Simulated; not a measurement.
# Mg2Ti2O6, r2SCAN: a self-consistent calculation at fixed positions

Program: an electronic-structure code (development build), plane waves with its own PAW datasets. The cell matches entry 9003758 of the Crystallography Open Database, at 1.004 times its volume per atom.

## Input

Lengths are in Å, energies in eV and positions fractional. Keys for the starting density, mixing and convergence are left out.

```yaml
crystal:
  lattice:
    - [2.52993777, 1.46065612, 4.63805572]
    - [-2.52993777, 1.46065612, 4.63805572]
    - [0.0, -2.92132225, 4.63805572]
  atoms:
    - { symbol: Mg, position: [0.35563, 0.35563, 0.35563] }
    - { symbol: Mg, position: [0.64437, 0.64437, 0.64437] }
    - { symbol: Ti, position: [0.14496, 0.14496, 0.14496] }
    - { symbol: Ti, position: [0.85504, 0.85504, 0.85504] }
    - { symbol: O, position: [0.56231, 0.95231, 0.22461] }
    - { symbol: O, position: [0.22461, 0.56231, 0.95231] }
    - { symbol: O, position: [0.95231, 0.22461, 0.56231] }
    - { symbol: O, position: [0.43769, 0.04769, 0.77539] }
    - { symbol: O, position: [0.77539, 0.43769, 0.04769] }
    - { symbol: O, position: [0.04769, 0.77539, 0.43769] }
kpoints:
  mp_grid: { grid: [4, 4, 4], shift: [0.5, 0.5, 0.5] }
magnetization:
  spin_polarized: false
scf:
  occupations: { method: fermi_dirac }
  lower_state_search: "off"
hamiltonian:
  pseudopotentials: { kind: paw }
  xc: r2scan
basis:
  ecutwfc: 500
```

## Result

- Free energy: -12289.8877 eV per cell, -1228.9888 eV per atom (its zero depends on the PAW datasets)
- Energy extrapolated to zero smearing: -12289.8877 eV per cell
- Valence electrons: 80
- k-points at the start of the run: 12
- Spin: not polarised

Electrons near each atom are the smooth valence density's integral over a sphere (radii in Å: Mg 1.40, Ti 1.40, O 0.95). The spheres may overlap, only waves up to 11 Å⁻¹ are summed, and the values aren't ionic charges.

| Atom | Electrons |
|---|---|
| Mg 1 | 9.56 |
| Mg 2 | 9.56 |
| Ti 3 | 12.03 |
| Ti 4 | 12.03 |
| O 5 | 5.81 |
| O 6 | 5.81 |
| O 7 | 5.81 |
| O 8 | 5.81 |
| O 9 | 5.81 |
| O 10 | 5.81 |

Long-wave Fourier components of the smooth valence density, as its integral over the cell times exp(-iG·r), in electrons:

| h k l | d, Å | Re | Im |
|---|---|---|---|
| 1 1 1 | 4.638 | -4.00 | 0.00 |
| 0 0 1 | 4.180 | 2.90 | 0.00 |
| 0 1 0 | 4.180 | 2.90 | 0.00 |
| 1 0 0 | 4.180 | 2.90 | 0.00 |
| 0 1 1 | 3.708 | -11.0 | 0.00 |
| 1 0 1 | 3.708 | -11.0 | 0.00 |
| 1 1 0 | 3.708 | -11.0 | 0.00 |
| 1 1 2 | 2.724 | -21.0 | 0.00 |
| 1 2 1 | 2.724 | -21.0 | 0.00 |
| 2 1 1 | 2.724 | -21.0 | 0.00 |
| 1 -1 0 | 2.530 | 14.0 | 0.00 |
| 0 1 -1 | 2.530 | 14.0 | 0.00 |
| 1 0 -1 | 2.530 | 14.0 | 0.00 |
| 1 2 2 | 2.349 | -0.70 | 0.00 |

This state isn't known to be the ground state.
